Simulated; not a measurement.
# Pb2In4S8, r2SCAN: a self-consistent calculation at fixed positions

Program: an electronic-structure code (development build), plane waves with its own PAW datasets. The cell is a known structure type with other elements put in, at an estimated volume. It was generated, and needn't be a real material.

## Input

Lengths are in Å, energies in eV and positions fractional. Keys for the starting density, mixing and convergence are left out.

```yaml
crystal:
  lattice:
    - [0.0, 5.418107, 5.418107]
    - [5.418107, 0.0, 5.418107]
    - [5.418107, 5.418107, 0.0]
  atoms:
    - { symbol: Pb, position: [0.0, 0.0, 0.0] }
    - { symbol: Pb, position: [0.25, 0.25, 0.25] }
    - { symbol: In, position: [0.625, 0.625, 0.625] }
    - { symbol: In, position: [0.125, 0.625, 0.625] }
    - { symbol: In, position: [0.625, 0.625, 0.125] }
    - { symbol: In, position: [0.625, 0.125, 0.625] }
    - { symbol: S, position: [0.388, 0.388, 0.388] }
    - { symbol: S, position: [0.414, 0.862, 0.862] }
    - { symbol: S, position: [0.388, 0.388, 0.836] }
    - { symbol: S, position: [0.862, 0.414, 0.862] }
    - { symbol: S, position: [0.836, 0.388, 0.388] }
    - { symbol: S, position: [0.862, 0.862, 0.862] }
    - { symbol: S, position: [0.388, 0.836, 0.388] }
    - { symbol: S, position: [0.862, 0.862, 0.414] }
kpoints:
  mp_grid: { grid: [3, 3, 3], shift: [0.0, 0.0, 0.0] }
magnetization:
  spin_polarized: false
scf:
  occupations: { method: fermi_dirac }
  lower_state_search: "off"
hamiltonian:
  pseudopotentials: { kind: paw }
  xc: r2scan
basis:
  ecutwfc: 500
```

## Result

- Free energy: -53543.1927 eV per cell, -3824.5138 eV per atom (its zero depends on the PAW datasets)
- Energy extrapolated to zero smearing: -53543.1684 eV per cell
- Valence electrons: 128
- k-points at the start of the run: 4
- Spin: not polarised

Electrons near each atom are the smooth valence density's integral over a sphere (radii in Å: Pb 1.40, In 1.40, S 1.32). The spheres may overlap, only waves up to 11 Å⁻¹ are summed, and the values aren't ionic charges.

| Atom | Electrons |
|---|---|
| Pb 1 | 12.12 |
| Pb 2 | 12.12 |
| In 3 | 11.47 |
| In 4 | 11.47 |
| In 5 | 11.47 |
| In 6 | 11.47 |
| S 7 | 5.47 |
| S 8 | 5.47 |
| S 9 | 5.47 |
| S 10 | 5.47 |
| S 11 | 5.47 |
| S 12 | 5.47 |
| S 13 | 5.47 |
| S 14 | 5.47 |

Long-wave Fourier components of the smooth valence density, as its integral over the cell times exp(-iG·r), in electrons:

| h k l | d, Å | Re | Im |
|---|---|---|---|
| 0 0 1 | 6.256 | -7.43 | 7.43 |
| 0 1 0 | 6.256 | -7.43 | 7.43 |
| 1 0 0 | 6.256 | -7.43 | 7.43 |
| 1 1 1 | 6.256 | -7.43 | -7.43 |
| 1 2 1 | 3.831 | 19.2 | 0.00 |
| 2 1 1 | 3.831 | 19.2 | 0.00 |
| 0 1 -1 | 3.831 | 19.2 | 0.00 |
| 1 0 -1 | 3.831 | 19.2 | 0.00 |
| 1 1 2 | 3.831 | 19.2 | 0.00 |
| 1 -1 0 | 3.831 | 19.2 | 0.00 |
| 0 1 2 | 3.267 | 18.8 | 18.8 |
| 0 2 1 | 3.267 | 18.8 | 18.8 |
| 1 0 2 | 3.267 | 18.8 | 18.8 |
| 1 1 -1 | 3.267 | 18.8 | -18.8 |

This state isn't known to be the ground state.
